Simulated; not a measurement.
# F6SrSn, a composed functional: a self-consistent calculation at fixed positions

Program: an electronic-structure code (development build), plane waves with its own PAW datasets. The cell is a known structure type with other elements put in, at an estimated volume. It was generated, and needn't be a real material.

## Input

Lengths are in Å, energies in eV and positions fractional. Keys for the starting density, mixing and convergence are left out.

```yaml
crystal:
  lattice:
    - [5.457773, 0.0, 0.0]
    - [-2.728886, 4.726573, 0.0]
    - [0.0, -3.151046, 4.902167]
  atoms:
    - { symbol: F, position: [0.421, 0.23, 0.249] }
    - { symbol: F, position: [0.019, 0.44, 0.249] }
    - { symbol: F, position: [0.809, 0.828, 0.249] }
    - { symbol: F, position: [0.579, 0.77, 0.751] }
    - { symbol: F, position: [0.981, 0.56, 0.751] }
    - { symbol: F, position: [0.191, 0.172, 0.751] }
    - { symbol: Sr, position: [0.5, 0.0, 0.5] }
    - { symbol: Sn, position: [0.0, 0.0, 0.0] }
kpoints:
  mp_grid: { grid: [3, 3, 2], shift: [0, 0, 0] }
magnetization:
  spin_polarized: false
scf:
  occupations: { method: fermi_dirac, width: 0.0316 }
hamiltonian:
  pseudopotentials: { kind: paw }
  xc:
    exchange: pbe
    correlation: pbe
    exx: { coeff: 0.445, omega: 0.237 }
basis:
  ecutwfc: 420
```

## Result

The hybrid ran on the mesh above. Its free energy and density were then corrected to a 4×5×4 mesh, by adding the change that a PBE run showed between the two meshes.

- Free energy: -14435.3559 eV per cell, -1804.4195 eV per atom (its zero depends on the PAW datasets)
- Valence electrons: 66
- k-points at the start of the run: 10
- Spin: not polarised

Electrons near each atom are the smooth valence density's integral over a sphere (radii in Å: F 0.96, Sr 1.40, Sn 1.40). The spheres may overlap, only waves up to 11 Å⁻¹ are summed, and the values aren't ionic charges.

| Atom | Electrons |
|---|---|
| F 1 | 6.75 |
| F 2 | 6.75 |
| F 3 | 6.75 |
| F 4 | 6.75 |
| F 5 | 6.75 |
| F 6 | 6.75 |
| Sr 7 | 7.96 |
| Sn 8 | 12.13 |

Long-wave Fourier components of the smooth valence density, as its integral over the cell times exp(-iG·r), in electrons:

| h k l | d, Å | Re | Im |
|---|---|---|---|
| 0 0 1 | 4.902 | 3.87 | 0.00 |
| 1 0 0 | 4.500 | 9.72 | 0.00 |
| 1 -1 0 | 4.500 | 9.72 | 0.00 |
| 0 1 -1 | 4.500 | 9.72 | 0.00 |
| 1 0 -1 | 3.976 | 11.4 | 0.00 |
| 1 -1 1 | 3.976 | 11.4 | 0.00 |
| 0 1 0 | 3.976 | 11.4 | 0.00 |
| 0 1 -2 | 2.902 | 15.9 | 0.00 |
| 1 0 1 | 2.902 | 15.9 | 0.00 |
| 1 -1 -1 | 2.902 | 15.9 | 0.00 |
| 1 1 -1 | 2.729 | -2.40 | 0.00 |
| 2 -1 0 | 2.729 | -2.40 | 0.00 |
| 1 -2 1 | 2.729 | -2.40 | 0.00 |
| 1 0 -2 | 2.497 | -1.64 | 0.00 |

This state isn't known to be the ground state.
